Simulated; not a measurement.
# SiCaO4Li2, PBEsol: a self-consistent calculation at fixed positions

Program: an electronic-structure code (development build), plane waves with its own PAW datasets. The cell is strained, with displaced atoms. It was generated, and needn't be a real material.

## Input

Lengths are in Å, energies in eV and positions fractional. Keys for the starting density, mixing and convergence are left out.

```yaml
crystal:
  lattice:
    - [-2.504337, 2.480323, 3.233261]
    - [2.489914, -2.499504, 3.236963]
    - [2.522431, 2.517598, -3.248187]
  atoms:
    - { symbol: Si, position: [0.992233, 0.009288, 0.982983] }
    - { symbol: Ca, position: [0.49135, 0.482942, 0.004677] }
    - { symbol: O, position: [0.318524, 0.339284, 0.367502] }
    - { symbol: O, position: [0.664212, 0.064975, 0.985915] }
    - { symbol: O, position: [0.950018, 0.942229, 0.636516] }
    - { symbol: O, position: [0.055207, 0.69057, 0.016058] }
    - { symbol: Li, position: [0.752288, 0.244215, 0.49749] }
    - { symbol: Li, position: [0.231638, 0.722536, 0.45889] }
kpoints:
  mp_grid: { grid: [5, 5, 5], shift: [0.5, 0.5, 0.0] }
magnetization:
  spin_polarized: false
scf:
  occupations: { method: fermi_dirac, width: 0.149 }
  lower_state_search: "off"
hamiltonian:
  pseudopotentials: { kind: paw }
  xc: pbesol
basis:
  ecutwfc: 420
```

## Result

- Free energy: -5075.3580 eV per cell, -634.4197 eV per atom (its zero depends on the PAW datasets)
- Energy extrapolated to zero smearing: -5075.3580 eV per cell
- Valence electrons: 44
- k-points at the start of the run: 63
- Spin: not polarised

Electrons near each atom are the smooth valence density's integral over a sphere (radii in Å: Si 1.40, Ca 1.40, O 0.95, Li 1.40). The spheres may overlap, only waves up to 11 Å⁻¹ are summed, and the values aren't ionic charges.

| Atom | Electrons |
|---|---|
| Si 1 | 8.33 |
| Ca 2 | 8.57 |
| O 3 | 5.85 |
| O 4 | 5.85 |
| O 5 | 5.97 |
| O 6 | 5.83 |
| Li 7 | 3.46 |
| Li 8 | 4.14 |

Long-wave Fourier components of the smooth valence density, as the integral over the cell of the density times exp(-iG·r), in electrons:

| h k l | d, Å | Re | Im |
|---|---|---|---|
| 1 0 -1 | 3.971 | 0.92 | -0.48 |
| 0 1 -1 | 3.967 | 0.26 | -3.07 |
| 0 1 0 | 3.954 | -0.40 | -0.62 |
| 1 0 0 | 3.944 | 0.18 | -0.73 |
| 0 0 1 | 3.552 | 7.12 | -0.58 |
| 1 -1 0 | 3.526 | 6.25 | -0.41 |
| 1 1 -1 | 3.235 | 0.88 | 1.04 |
| 1 -1 -1 | 2.506 | -2.51 | -1.74 |
| 1 -1 1 | 2.499 | -2.43 | -0.79 |
| 1 1 -2 | 2.401 | 8.04 | 12.4 |
| 0 2 -1 | 2.385 | 6.58 | -12.0 |
| 1 1 0 | 2.383 | 8.51 | 14.4 |
| 2 0 -1 | 2.383 | 8.52 | -12.4 |
| 1 0 -2 | 2.127 | -6.58 | 6.92 |

This state isn't known to be the ground state.
